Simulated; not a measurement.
# AuCd, BLYP: a self-consistent calculation at fixed positions

Program: an electronic-structure code (development build), plane waves with its own PAW datasets. The cell is a slab in vacuum. It was generated, and needn't be a real material.

## Input

Lengths are in Å, energies in eV and positions fractional. Keys for the starting density, mixing and convergence are left out.

```yaml
crystal:
  lattice:
    - [4.12995, 0.0, 0.0]
    - [2.129845, -3.800469, 0.0]
    - [0.0, 0.0, 14.898755]
  atoms:
    - { symbol: Au, position: [0.482501, 0.387082, 0.133111] }
    - { symbol: Cd, position: [0.117494, 0.108996, 0.075519] }
kpoints:
  mp_grid: { grid: [5, 5, 1], shift: [0.0, 0.5, 0.0] }
magnetization:
  spin_polarized: false
scf:
  occupations: { method: fermi_dirac }
  lower_state_search: "off"
hamiltonian:
  pseudopotentials: { kind: paw }
  xc: blyp
basis:
  ecutwfc: 420
```

## Result

- Free energy: -21445.2645 eV per cell, -10722.6323 eV per atom (its zero depends on the PAW datasets)
- Energy extrapolated to zero smearing: -21445.2458 eV per cell
- Valence electrons: 39
- k-points at the start of the run: 13
- Spin: not polarised

Electrons near each atom are the smooth valence density's integral over a sphere (radii in Å: Au 1.40, Cd 1.40). The spheres may overlap, only waves up to 11 Å⁻¹ are summed, and the values aren't ionic charges.

| Atom | Electrons |
|---|---|
| Au 1 | 17.89 |
| Cd 2 | 18.88 |

Long-wave Fourier components of the smooth valence density, as its integral over the cell times exp(-iG·r), in electrons:

| h k l | d, Å | Re | Im |
|---|---|---|---|
| 0 0 1 | 14.899 | 29.9 | -22.8 |
| 0 0 2 | 7.449 | 9.01 | -32.5 |
| 0 0 3 | 4.966 | -10.2 | -26.2 |
| 0 1 0 | 3.800 | 1.32 | -18.7 |
| 0 0 4 | 3.725 | -18.4 | -11.8 |
| 0 1 1 | 3.683 | -7.52 | -12.2 |
| 0 1 -1 | 3.683 | 14.4 | -16.8 |
| 1 1 0 | 3.655 | 11.5 | -4.91 |
| 1 0 0 | 3.603 | -2.36 | -11.5 |
| 1 1 1 | 3.550 | 8.58 | -14.2 |
| 1 1 -1 | 3.550 | 7.54 | 1.27 |
| 1 0 1 | 3.502 | -4.75 | -5.01 |
| 1 0 -1 | 3.502 | 6.43 | -14.5 |
| 0 1 2 | 3.385 | -8.36 | -3.88 |

This state isn't known to be the ground state.
